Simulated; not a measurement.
# Rb4Ga2As4, r2SCAN: a self-consistent calculation at fixed positions

Program: an electronic-structure code (development build), plane waves with its own PAW datasets. The cell is a known structure type with other elements put in, then strained and with its atoms displaced. It was generated, and needn't be a real material.

## Input

Lengths are in Å, energies in eV and positions fractional. Keys for the starting density, mixing and convergence are left out.

```yaml
crystal:
  lattice:
    - [0.153942, 0.005242, 6.458741]
    - [6.996384, -3.599651, 3.388711]
    - [6.943217, 3.790658, -3.0642]
  atoms:
    - { symbol: Rb, position: [0.36695, 0.009989, 0.748922] }
    - { symbol: Rb, position: [0.685879, 0.961256, 0.31673] }
    - { symbol: Rb, position: [0.233722, 0.651236, 0.065872] }
    - { symbol: Rb, position: [0.757696, 0.349537, 0.942822] }
    - { symbol: Ga, position: [0.162566, 0.5332, 0.498432] }
    - { symbol: Ga, position: [0.764961, 0.453082, 0.506508] }
    - { symbol: As, position: [0.357628, 0.741824, 0.420483] }
    - { symbol: As, position: [0.681655, 0.247941, 0.564039] }
    - { symbol: As, position: [0.165661, 0.378301, 0.781302] }
    - { symbol: As, position: [0.841296, 0.577653, 0.207953] }
kpoints:
  mp_grid: { grid: [4, 3, 3], shift: [0.5, 0.0, 0.0] }
magnetization:
  spin_polarized: false
scf:
  occupations: { method: fermi_dirac }
  lower_state_search: "off"
hamiltonian:
  pseudopotentials: { kind: paw }
  xc: r2scan
basis:
  ecutwfc: 500
```

## Result

- Free energy: -40153.2055 eV per cell, -4015.3206 eV per atom (its zero depends on the PAW datasets)
- Energy extrapolated to zero smearing: -40153.0823 eV per cell
- Valence electrons: 122
- k-points at the start of the run: 18
- Spin: not polarised

Electrons near each atom are the smooth valence density's integral over a sphere (radii in Å: Rb 1.40, Ga 1.40, As 1.40). The spheres may overlap, only waves up to 11 Å⁻¹ are summed, and the values aren't ionic charges.

| Atom | Electrons |
|---|---|
| Rb 1 | 7.50 |
| Rb 2 | 7.47 |
| Rb 3 | 7.50 |
| Rb 4 | 7.46 |
| Ga 5 | 12.18 |
| Ga 6 | 12.73 |
| As 7 | 14.04 |
| As 8 | 14.35 |
| As 9 | 14.20 |
| As 10 | 14.07 |

Long-wave Fourier components of the smooth valence density, as its integral over the cell times exp(-iG·r), in electrons:

| h k l | d, Å | Re | Im |
|---|---|---|---|
| 0 1 1 | 6.962 | 42.1 | 3.75 |
| 0 0 1 | 6.605 | -31.6 | -0.37 |
| 0 1 0 | 6.457 | -39.6 | -2.74 |
| 1 1 0 | 5.963 | -1.76 | -4.50 |
| 1 0 -1 | 5.753 | -6.87 | -4.46 |
| 1 0 0 | 4.863 | 1.10 | 4.09 |
| 1 1 -1 | 4.860 | -10.5 | 1.94 |
| 1 1 1 | 4.091 | -15.6 | -3.36 |
| 1 2 0 | 4.018 | 11.2 | 3.62 |
| 0 1 2 | 3.980 | -24.2 | 5.41 |
| 1 0 -2 | 3.953 | -20.3 | 11.3 |
| 1 -1 -1 | 3.891 | 25.7 | -4.94 |
| 0 2 1 | 3.884 | -22.4 | -4.80 |
| 1 2 1 | 3.855 | 1.24 | -0.66 |

This state isn't known to be the ground state.
